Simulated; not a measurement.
# Co4Sc2Sn2, a composed functional: a self-consistent calculation at fixed positions

Program: an electronic-structure code (development build), plane waves with its own PAW datasets. The cell is a slab in vacuum. It was generated, and needn't be a real material.

## Input

Lengths are in Å, energies in eV and positions fractional. Keys for the starting density, mixing and convergence are left out.

```yaml
crystal:
  lattice:
    - [4.512347, 0.0, 0.0]
    - [2.282178, 3.905387, 0.0]
    - [0.0, 0.0, 23.43776147]
  atoms:
    - { symbol: Co, position: [0.29566, 0.271088, 0.36266262] }
    - { symbol: Co, position: [0.66801, 0.608904, 0.50672947] }
    - { symbol: Co, position: [0.95092, 0.941372, 0.44306637] }
    - { symbol: Co, position: [0.256758, 0.267581, 0.59003984] }
    - { symbol: Sc, position: [0.690524, 0.645418, 0.38718316] }
    - { symbol: Sc, position: [0.96568, 0.9269, 0.54696545] }
    - { symbol: Sn, position: [0.268484, 0.284984, 0.48558479] }
    - { symbol: Sn, position: [0.668573, 0.593336, 0.63733738] }
kpoints:
  mp_grid: { grid: [5, 5, 1], shift: [0.5, 0.0, 0.0] }
magnetization:
  spin_polarized: false
scf:
  occupations: { method: fermi_dirac }
  lower_state_search: "off"
hamiltonian:
  pseudopotentials: { kind: paw }
  xc:
    exchange: { pbe: { weight: 1.0, kappa: 1.113, mu: 0.1224 } }
    correlation: lda
efield:
  axis: 3
  dipole_correction: true
basis:
  ecutwfc: 420
```

## Result

- Free energy: -36724.6399 eV per cell, -4590.5800 eV per atom (its zero depends on the PAW datasets)
- Energy extrapolated to zero smearing: -36724.4671 eV per cell
- Valence electrons: 118
- k-points at the start of the run: 13
- Spin: not polarised

Electrons near each atom are the smooth valence density's integral over a sphere (radii in Å: Co 1.39, Sc 1.40, Sn 1.40). The spheres may overlap, only waves up to 11 Å⁻¹ are summed, and the values aren't ionic charges.

| Atom | Electrons |
|---|---|
| Co 1 | 16.35 |
| Co 2 | 16.70 |
| Co 3 | 16.56 |
| Co 4 | 16.61 |
| Sc 5 | 9.64 |
| Sc 6 | 9.76 |
| Sn 7 | 12.55 |
| Sn 8 | 12.17 |

Long-wave Fourier components of the smooth valence density, as its integral over the cell times exp(-iG·r), in electrons:

| h k l | d, Å | Re | Im |
|---|---|---|---|
| 0 0 1 | 23.438 | -99.5 | -3.62 |
| 0 0 2 | 11.719 | 55.1 | 4.57 |
| 0 0 3 | 7.813 | -10.5 | -2.13 |
| 0 0 4 | 5.859 | -12.7 | -1.80 |
| 0 0 5 | 4.688 | 10.1 | 3.79 |
| 1 1 0 | 3.918 | -26.3 | -5.51 |
| 0 0 6 | 3.906 | 6.52 | -1.37 |
| 0 1 0 | 3.905 | -9.26 | -8.78 |
| 1 0 0 | 3.896 | 0.83 | -3.60 |
| 1 1 1 | 3.865 | 28.3 | 6.45 |
| 1 1 -1 | 3.865 | 10.3 | 0.73 |
| 0 1 1 | 3.852 | 1.78 | -0.09 |
| 0 1 -1 | 3.852 | 9.23 | 11.0 |
| 1 0 1 | 3.843 | -8.37 | -0.28 |

This state isn't known to be the ground state.
